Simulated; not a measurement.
# B6Bi2O12Mg9S9, r2SCAN: a self-consistent calculation at fixed positions

Program: an electronic-structure code (development build), plane waves with its own PAW datasets. The cell is a stack of two films. It was generated, and needn't be a real material.

## Input

Lengths are in Å, energies in eV and positions fractional. Keys for the starting density, mixing and convergence are left out.

```yaml
crystal:
  lattice:
    - [3.848297, -0.010538, 0.050428]
    - [1.58154, 3.716168, -0.05243]
    - [0.475808, -0.76292, 36.680076]
  atoms:
    - { symbol: B, position: [0.954028, 0.229584, 0.144283] }
    - { symbol: B, position: [0.200658, 0.463372, 0.343133] }
    - { symbol: B, position: [0.49263, 0.064811, 0.106804] }
    - { symbol: B, position: [0.756442, 0.283376, 0.306596] }
    - { symbol: B, position: [0.099772, 0.662199, 0.180389] }
    - { symbol: B, position: [0.31967, 0.911763, 0.385115] }
    - { symbol: Bi, position: [0.092502, 0.778935, 0.044741] }
    - { symbol: Bi, position: [0.362325, 0.034345, 0.244553] }
    - { symbol: O, position: [0.618344, 0.19767, 0.134492] }
    - { symbol: O, position: [0.877776, 0.465065, 0.337228] }
    - { symbol: O, position: [0.932235, 0.525969, 0.15462] }
    - { symbol: O, position: [0.203664, 0.78596, 0.358032] }
    - { symbol: O, position: [0.65713, 0.918605, 0.068943] }
    - { symbol: O, position: [0.852898, 0.152414, 0.270094] }
    - { symbol: O, position: [0.981576, 0.290012, 0.020535] }
    - { symbol: O, position: [0.249765, 0.52978, 0.221254] }
    - { symbol: O, position: [0.060227, 0.005734, 0.179552] }
    - { symbol: O, position: [0.345303, 0.204914, 0.383813] }
    - { symbol: O, position: [0.178699, 0.058435, 0.105408] }
    - { symbol: O, position: [0.424421, 0.346597, 0.308869] }
    - { symbol: Mg, position: [0.751758, 0.829379, 0.428362] }
    - { symbol: Mg, position: [0.074005, 0.197866, 0.490946] }
    - { symbol: Mg, position: [0.428733, 0.514605, 0.557353] }
    - { symbol: Mg, position: [0.72645, 0.830155, 0.620856] }
    - { symbol: Mg, position: [0.096802, 0.178977, 0.682467] }
    - { symbol: Mg, position: [0.432264, 0.536151, 0.750387] }
    - { symbol: Mg, position: [0.748508, 0.835139, 0.811503] }
    - { symbol: Mg, position: [0.076074, 0.210866, 0.872884] }
    - { symbol: Mg, position: [0.400076, 0.518008, 0.939598] }
    - { symbol: S, position: [0.422459, 0.507259, 0.461393] }
    - { symbol: S, position: [0.741976, 0.854845, 0.524726] }
    - { symbol: S, position: [0.079218, 0.195361, 0.58765] }
    - { symbol: S, position: [0.458346, 0.499898, 0.650842] }
    - { symbol: S, position: [0.765778, 0.8591, 0.713985] }
    - { symbol: S, position: [0.076045, 0.192867, 0.779466] }
    - { symbol: S, position: [0.43987, 0.511238, 0.842228] }
    - { symbol: S, position: [0.750563, 0.856925, 0.90841] }
    - { symbol: S, position: [0.086689, 0.206406, 0.970913] }
kpoints:
  mp_grid: { grid: [5, 5, 1], shift: [0.0, 0.5, 0.0] }
magnetization:
  spin_polarized: false
scf:
  occupations: { method: cold, width: 0.0292 }
  lower_state_search: "off"
hamiltonian:
  pseudopotentials: { kind: paw }
  xc: r2scan
basis:
  ecutwfc: 500
```

## Result

- Free energy: -58094.0418 eV per cell, -1528.7906 eV per atom (its zero depends on the PAW datasets)
- Energy extrapolated to zero smearing: -58094.0412 eV per cell
- Valence electrons: 264
- k-points at the start of the run: 13
- Spin: not polarised

Electrons near each atom are the smooth valence density's integral over a sphere (radii in Å: B 1.15, Bi 1.40, O 0.95, Mg 1.40, S 1.32). The spheres may overlap, only waves up to 11 Å⁻¹ are summed, and the values aren't ionic charges.

| Atom | Electrons |
|---|---|
| B 1 | 5.75 |
| B 2 | 5.53 |
| B 3 | 5.84 |
| B 4 | 5.57 |
| B 5 | 4.64 |
| B 6 | 5.63 |
| Bi 7 | 13.35 |
| Bi 8 | 12.86 |
| O 9 | 6.14 |
| O 10 | 6.10 |
| O 11 | 6.25 |
| O 12 | 6.15 |
| O 13 | 6.06 |
| O 14 | 5.95 |
| O 15 | 5.69 |
| O 16 | 5.76 |
| O 17 | 6.00 |
| O 18 | 6.00 |
| O 19 | 6.12 |
| O 20 | 6.23 |
| Mg 21 | 8.90 |
| Mg 22 | 8.98 |
| Mg 23 | 8.98 |
| Mg 24 | 9.05 |
| Mg 25 | 8.98 |
| Mg 26 | 8.93 |
| Mg 27 | 9.02 |
| Mg 28 | 8.95 |
| Mg 29 | 9.02 |
| S 30 | 5.49 |
| S 31 | 5.50 |
| S 32 | 5.52 |
| S 33 | 5.57 |
| S 34 | 5.50 |
| S 35 | 5.53 |
| S 36 | 5.55 |
| S 37 | 5.46 |
| S 38 | 5.46 |

Long-wave Fourier components of the smooth valence density, as its integral over the cell times exp(-iG·r), in electrons:

| h k l | d, Å | Re | Im |
|---|---|---|---|
| 0 0 1 | 36.649 | 2.23 | -13.1 |
| 0 0 2 | 18.324 | -8.07 | -5.49 |
| 0 0 3 | 12.216 | -1.43 | -2.11 |
| 0 0 4 | 9.162 | -3.90 | -8.33 |
| 0 0 5 | 7.330 | -2.67 | -5.19 |
| 0 0 6 | 6.108 | -2.55 | -5.42 |
| 0 0 7 | 5.236 | -9.35 | -3.01 |
| 0 0 8 | 4.581 | 0.65 | -4.86 |
| 0 0 9 | 4.072 | -6.23 | -19.8 |
| 0 1 0 | 3.718 | 8.97 | -10.5 |
| 0 1 -1 | 3.714 | 16.1 | 11.2 |
| 0 1 1 | 3.684 | -3.86 | -12.9 |
| 0 1 -2 | 3.673 | -4.34 | 21.9 |
| 0 0 10 | 3.665 | -26.6 | -5.78 |

This state isn't known to be the ground state.
